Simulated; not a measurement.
# Si2Co2Dy, r2SCAN: a self-consistent calculation at fixed positions

Program: an electronic-structure code (development build), plane waves with its own PAW datasets. The cell matches entry 1541024 of the Crystallography Open Database, at 1.033 times its volume per atom.

## Input

Lengths are in Å, energies in eV and positions fractional. Keys for the starting density, mixing and convergence are left out.

```yaml
crystal:
  lattice:
    - [-1.98924822, 1.98924822, 4.92763468]
    - [1.98924822, -1.98924822, 4.92763468]
    - [1.98924822, 1.98924822, -4.92763468]
  atoms:
    - { symbol: Si, position: [0.38, 0.38, 0.0], spin: 0.0 }
    - { symbol: Si, position: [0.62, 0.62, 0.0], spin: 0.0 }
    - { symbol: Co, position: [0.75, 0.25, 0.5], spin: 3.0 }
    - { symbol: Co, position: [0.25, 0.75, 0.5], spin: -3.0 }
    - { symbol: Dy, position: [0.0, 0.0, 0.0], spin: 5.0 }
kpoints:
  mp_grid: { grid: [5, 5, 6], shift: [0.5, 0.5, 0.5] }
magnetization:
  spin_polarized: true
scf:
  occupations: { method: fermi_dirac, width: 0.1442 }
hamiltonian:
  pseudopotentials: { kind: paw }
  xc: r2scan
basis:
  ecutwfc: 500
```

## Result

- Free energy: -22162.8185 eV per cell, -4432.5637 eV per atom (its zero depends on the PAW datasets)
- Energy extrapolated to zero smearing: -22162.6949 eV per cell
- Valence electrons: 62
- k-points at the start of the run: 75 (the crystal's symmetry wasn't imposed)
- Spin: collinear
- Total spin moment of the cell: about 4.9 μB

Electrons near each atom are the smooth valence density's integral over a sphere (radii in Å: Si 1.40, Co 1.39, Dy 1.40). The spheres may overlap, only waves up to 11 Å⁻¹ are summed, and the values aren't ionic charges. The spin moments are the program's own, from other spheres that don't overlap.

| Atom | Electrons | Spin moment, μB |
|---|---|---|
| Si 1 | 3.72 | -0.01 |
| Si 2 | 3.72 | -0.01 |
| Co 3 | 16.82 | 0.90 |
| Co 4 | 16.82 | -0.89 |
| Dy 5 | 17.77 | 4.84 |

Long-wave Fourier components of the smooth valence density, as its integral over the cell times exp(-iG·r), in electrons:

| h k l | d, Å | Re | Im |
|---|---|---|---|
| 1 1 -1 | 4.928 | -13.5 | 0.00 |
| 0 1 0 | 3.689 | 11.8 | 0.00 |
| 0 1 -1 | 3.689 | 11.8 | 0.00 |
| 1 0 0 | 3.689 | 11.8 | 0.00 |
| 1 0 -1 | 3.689 | 11.8 | 0.00 |
| 1 -1 0 | 2.813 | -10.7 | 0.00 |
| 0 0 1 | 2.813 | -10.7 | 0.00 |
| 1 2 -1 | 2.533 | 11.7 | 0.00 |
| 1 2 -2 | 2.533 | 11.7 | 0.00 |
| 2 1 -2 | 2.533 | 11.7 | 0.00 |
| 2 1 -1 | 2.533 | 11.7 | 0.00 |
| 2 2 -2 | 2.464 | 31.9 | 0.00 |
| 0 2 -1 | 2.443 | 32.9 | 0.00 |
| 1 1 0 | 2.443 | 32.9 | 0.00 |

This state isn't known to be the ground state. An open f shell has many self-consistent states, and a run often ends in a higher one.
